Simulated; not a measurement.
# RbBr2, a composed functional: a self-consistent calculation at fixed positions

Program: an electronic-structure code (development build), plane waves with its own PAW datasets. The system is an isolated atom, molecule or cluster in a periodic box.

## Input

Lengths are in Å, energies in eV and positions fractional. Keys for the starting density, mixing and convergence are left out.

```yaml
crystal:
  lattice:
    - [14.320451, 0.0, 0.0]
    - [0.0, 14.320451, 0.0]
    - [0.0, 0.0, 14.320451]
  atoms:
    - { symbol: Rb, position: [0.5, 0.5, 0.5] }
    - { symbol: Br, position: [0.5, 0.5, 0.732486618] }
    - { symbol: Br, position: [0.5, 0.5, 0.267513382] }
kpoints:
  mp_grid: { grid: [1, 1, 1], shift: [0.0, 0.0, 0.0] }
magnetization:
  spin_polarized: false
scf:
  occupations: { method: fermi_dirac }
  lower_state_search: "off"
hamiltonian:
  pseudopotentials: { kind: paw }
  xc:
    exchange: { pbe: { weight: 1.0, kappa: 1.219, mu: 0.1047 } }
    correlation: pbe
basis:
  ecutwfc: 420
```

## Result

- Free energy: -8640.6772 eV per cell, -2880.2257 eV per atom (its zero depends on the PAW datasets)
- Energy extrapolated to zero smearing: -8640.5121 eV per cell
- Valence electrons: 23
- k-points at the start of the run: 1
- Spin: not polarised

Electrons near each atom are the smooth valence density's integral over a sphere (radii in Å: Rb 1.40, Br 1.40). The spheres may overlap, only waves up to 11 Å⁻¹ are summed, and the values aren't ionic charges.

| Atom | Electrons |
|---|---|
| Rb 1 | 7.44 |
| Br 2 | 5.90 |
| Br 3 | 5.90 |

Long-wave Fourier components of the smooth valence density, as its integral over the cell times exp(-iG·r), in electrons:

| h k l | d, Å | Re | Im |
|---|---|---|---|
| 0 0 1 | 14.320 | -9.59 | 0.00 |
| 0 1 0 | 14.320 | -22.1 | 0.00 |
| 1 0 0 | 14.320 | -22.1 | 0.00 |
| 0 1 1 | 10.126 | 9.29 | 0.00 |
| 0 1 -1 | 10.126 | 9.29 | 0.00 |
| 1 0 1 | 10.126 | 9.29 | 0.00 |
| 1 0 -1 | 10.126 | 9.29 | 0.00 |
| 1 1 0 | 10.126 | 21.3 | 0.00 |
| 1 -1 0 | 10.126 | 21.3 | 0.00 |
| 1 1 1 | 8.268 | -9.01 | 0.00 |
| 1 1 -1 | 8.268 | -9.01 | 0.00 |
| 1 -1 1 | 8.268 | -9.01 | 0.00 |
| 1 -1 -1 | 8.268 | -9.01 | 0.00 |
| 0 0 2 | 7.160 | -4.89 | 0.00 |

This state isn't known to be the ground state.
